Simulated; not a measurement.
# Tm2Se2, PBE +U: a self-consistent calculation at fixed positions

Program: an electronic-structure code (development build), plane waves with its own PAW datasets. The cell is a known structure type with other elements put in, at an estimated volume. It was generated, and needn't be a real material.

## Input

Lengths are in Å, energies in eV and positions fractional. Keys for the starting density, mixing and convergence are left out.

```yaml
crystal:
  lattice:
    - [2.9046449, 2.9046449, 0.0]
    - [-2.9046449, 2.9046449, 0.0]
    - [0.0, 0.0, 5.8092898]
  atoms:
    - { symbol: Tm, position: [0.0, 0.0, 0.0], spin: 0.7 }
    - { symbol: Tm, position: [0.5, 0.5, 0.5], spin: 0.7 }
    - { symbol: Se, position: [0.0, 0.0, 0.5] }
    - { symbol: Se, position: [0.5, 0.5, 0.0] }
  symmetry: { detect: false, time_reversal: true }
kpoints:
  mp_grid: { grid: [5, 5, 3], shift: [0.0, 0.0, 0.0] }
magnetization:
  spin_polarized: true
scf:
  occupations: { method: gaussian, width: 0.0281 }
hamiltonian:
  pseudopotentials: { kind: paw }
  xc: pbe
  hubbard:
    projectors: all-electron-ortho-atomic
    sites: [{ species: Tm, l: f, u_eff: 5.36 }]
basis:
  ecutwfc: 420
```

## Result

- Free energy: -36768.1353 eV per cell, -9192.0338 eV per atom (its zero depends on the PAW datasets)
- Energy extrapolated to zero smearing: -36768.1353 eV per cell
- Valence electrons: 78
- k-points at the start of the run: 38
- Spin: collinear
- Total spin moment of the cell: about 2.0 μB

Electrons near each atom are the smooth valence density's integral over a sphere (radii in Å: Tm 1.40, Se 1.40). The spheres may overlap, only waves up to 11 Å⁻¹ are summed, and the values aren't ionic charges. The spin moments are the program's own, from other spheres that don't overlap.

| Atom | Electrons | Spin moment, μB |
|---|---|---|
| Tm 1 | 20.88 | 1.01 |
| Tm 2 | 20.88 | 1.01 |
| Se 3 | 15.11 | -0.01 |
| Se 4 | 15.11 | -0.01 |

Long-wave Fourier components of the smooth valence density, as its integral over the cell times exp(-iG·r), in electrons:

| h k l | d, Å | Re | Im |
|---|---|---|---|
| 0 1 1 | 3.354 | 10.2 | 0.00 |
| 0 1 -1 | 3.354 | 10.2 | 0.00 |
| 1 0 1 | 3.354 | 10.2 | 0.00 |
| 1 0 -1 | 3.354 | 10.3 | 0.00 |
| 0 0 2 | 2.905 | 52.7 | 0.00 |
| 1 1 0 | 2.905 | 52.7 | 0.00 |
| 1 -1 0 | 2.905 | 52.7 | 0.00 |
| 0 2 0 | 2.054 | 40.1 | 0.00 |
| 1 1 2 | 2.054 | 40.0 | 0.00 |
| 1 1 -2 | 2.054 | 40.0 | 0.00 |
| 1 -1 2 | 2.054 | 40.0 | 0.00 |
| 1 -1 -2 | 2.054 | 40.0 | 0.00 |
| 2 0 0 | 2.054 | 40.0 | 0.00 |
| 0 2 1 | 1.936 | 0.03 | 0.00 |

This state isn't known to be the ground state. An open f shell has many self-consistent states, and a run often ends in a higher one.
